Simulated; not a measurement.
# CaIr2Sb2, r2SCAN: a self-consistent calculation at fixed positions

Program: an electronic-structure code (development build), plane waves with its own PAW datasets. The cell is a known structure type with other elements put in, then strained and with its atoms displaced. It was generated, and needn't be a real material.

## Input

Lengths are in Å, energies in eV and positions fractional. Keys for the starting density, mixing and convergence are left out.

```yaml
crystal:
  lattice:
    - [4.627338, -0.022396, -0.034512]
    - [-2.333065, 3.896152, 0.010821]
    - [-0.056138, -0.012086, 7.378308]
  atoms:
    - { symbol: Ca, position: [0.02435, 0.015781, 0.997799] }
    - { symbol: Ir, position: [0.341319, 0.68082, 0.624244] }
    - { symbol: Ir, position: [0.666328, 0.350572, 0.376718] }
    - { symbol: Sb, position: [0.335366, 0.678076, 0.259311] }
    - { symbol: Sb, position: [0.655574, 0.358007, 0.751821] }
kpoints:
  mp_grid: { grid: [5, 5, 3], shift: [0.0, 0.5, 0.5] }
magnetization:
  spin_polarized: false
scf:
  occupations: { method: fermi_dirac, width: 0.1222 }
  lower_state_search: "off"
hamiltonian:
  pseudopotentials: { kind: paw }
  xc: r2scan
basis:
  ecutwfc: 500
```

## Result

- Free energy: -38718.0732 eV per cell, -7743.6146 eV per atom (its zero depends on the PAW datasets)
- Energy extrapolated to zero smearing: -38717.9917 eV per cell
- Valence electrons: 74
- k-points at the start of the run: 38
- Spin: not polarised

Electrons near each atom are the smooth valence density's integral over a sphere (radii in Å: Ca 1.40, Ir 1.40, Sb 1.40). The spheres may overlap, only waves up to 11 Å⁻¹ are summed, and the values aren't ionic charges.

| Atom | Electrons |
|---|---|
| Ca 1 | 8.36 |
| Ir 2 | 15.74 |
| Ir 3 | 15.73 |
| Sb 4 | 13.16 |
| Sb 5 | 13.15 |

Long-wave Fourier components of the smooth valence density, as its integral over the cell times exp(-iG·r), in electrons:

| h k l | d, Å | Re | Im |
|---|---|---|---|
| 0 0 1 | 7.378 | -14.0 | 0.21 |
| 1 -1 0 | 3.993 | -14.0 | -2.55 |
| 1 0 0 | 3.958 | -17.8 | -1.05 |
| 0 1 0 | 3.885 | -17.0 | 1.84 |
| 0 0 2 | 3.689 | -13.8 | 1.62 |
| 1 -1 -1 | 3.528 | 10.4 | -1.92 |
| 1 0 -1 | 3.509 | 17.9 | 0.14 |
| 1 -1 1 | 3.495 | 17.6 | 1.19 |
| 1 0 1 | 3.467 | 11.6 | -1.35 |
| 0 1 -1 | 3.442 | 11.4 | -1.49 |
| 0 1 1 | 3.433 | 17.2 | -2.44 |
| 1 -1 -2 | 2.725 | -3.39 | -0.10 |
| 1 0 -2 | 2.719 | 28.2 | -0.39 |
| 1 -1 2 | 2.694 | 26.8 | 1.38 |

This state isn't known to be the ground state.
